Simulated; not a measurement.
# Na2O10Ge2Ta2, a composed functional: a self-consistent calculation at fixed positions

Program: an electronic-structure code (development build), plane waves with its own PAW datasets. The cell matches entry 1535355 of the Crystallography Open Database, at 0.984 times its volume per atom.

## Input

Lengths are in Å, energies in eV and positions fractional. Keys for the starting density, mixing and convergence are left out.

```yaml
crystal:
  lattice:
    - [3.40271995, 4.43353077, 0.0]
    - [3.40271995, -4.43353077, 0.0]
    - [3.09049317, 0.0, -6.69764484]
  atoms:
    - { symbol: Na, position: [0.321, 0.679, 0.25] }
    - { symbol: Na, position: [0.679, 0.321, 0.75] }
    - { symbol: O, position: [0.062, 0.938, 0.25] }
    - { symbol: O, position: [0.938, 0.062, 0.75] }
    - { symbol: Ge, position: [0.3183, 0.6817, 0.75] }
    - { symbol: Ge, position: [0.6817, 0.3183, 0.25] }
    - { symbol: O, position: [0.641, 0.741, 0.594] }
    - { symbol: O, position: [0.259, 0.359, 0.906] }
    - { symbol: O, position: [0.359, 0.259, 0.406] }
    - { symbol: O, position: [0.741, 0.641, 0.094] }
    - { symbol: Ta, position: [0.0, 0.0, 0.0] }
    - { symbol: Ta, position: [0.0, 0.0, 0.5] }
    - { symbol: O, position: [0.294, 0.894, 0.89] }
    - { symbol: O, position: [0.106, 0.706, 0.61] }
    - { symbol: O, position: [0.706, 0.106, 0.11] }
    - { symbol: O, position: [0.894, 0.294, 0.39] }
kpoints:
  mp_grid: { grid: [4, 4, 3], shift: [0.5, 0.5, 0.0] }
magnetization:
  spin_polarized: false
scf:
  occupations: { method: fermi_dirac }
  lower_state_search: "off"
hamiltonian:
  pseudopotentials: { kind: paw }
  xc:
    exchange: { pbe: { weight: 1.0, kappa: 0.694, mu: 0.2583 } }
    correlation: pbe
basis:
  ecutwfc: 420
```

## Result

- Free energy: -37271.9858 eV per cell, -2329.4991 eV per atom (its zero depends on the PAW datasets)
- Energy extrapolated to zero smearing: -37271.9858 eV per cell
- Valence electrons: 132
- k-points at the start of the run: 16
- Spin: not polarised

Electrons near each atom are the smooth valence density's integral over a sphere (radii in Å: Na 1.40, O 0.95, Ge 1.40, Ta 1.40). The spheres may overlap, only waves up to 11 Å⁻¹ are summed, and the values aren't ionic charges.

| Atom | Electrons |
|---|---|
| Na 1 | 8.35 |
| Na 2 | 8.35 |
| O 3 | 5.86 |
| O 4 | 5.86 |
| Ge 5 | 14.78 |
| Ge 6 | 14.78 |
| O 7 | 5.81 |
| O 8 | 5.81 |
| O 9 | 5.81 |
| O 10 | 5.81 |
| Ta 11 | 12.16 |
| Ta 12 | 12.16 |
| O 13 | 5.83 |
| O 14 | 5.83 |
| O 15 | 5.83 |
| O 16 | 5.83 |

Long-wave Fourier components of the smooth valence density, as its integral over the cell times exp(-iG·r), in electrons:

| h k l | d, Å | Re | Im |
|---|---|---|---|
| 0 1 0 | 5.070 | 11.1 | 0.00 |
| 1 0 0 | 5.070 | 11.1 | 0.00 |
| 0 1 1 | 4.941 | -11.6 | 0.00 |
| 1 0 1 | 4.941 | 11.6 | 0.00 |
| 1 -1 0 | 4.434 | 1.42 | 0.00 |
| 1 -1 1 | 3.697 | -10.8 | 0.00 |
| 1 -1 -1 | 3.697 | 10.8 | 0.00 |
| 1 0 -1 | 3.504 | -16.5 | 0.00 |
| 0 1 -1 | 3.504 | 16.5 | 0.00 |
| 0 1 2 | 3.379 | 37.3 | 0.00 |
| 1 0 2 | 3.379 | 37.3 | 0.00 |
| 0 0 2 | 3.349 | -18.4 | 0.00 |
| 1 1 0 | 3.090 | 48.6 | 0.00 |
| 1 1 2 | 2.976 | -27.2 | 0.00 |

This state isn't known to be the ground state.
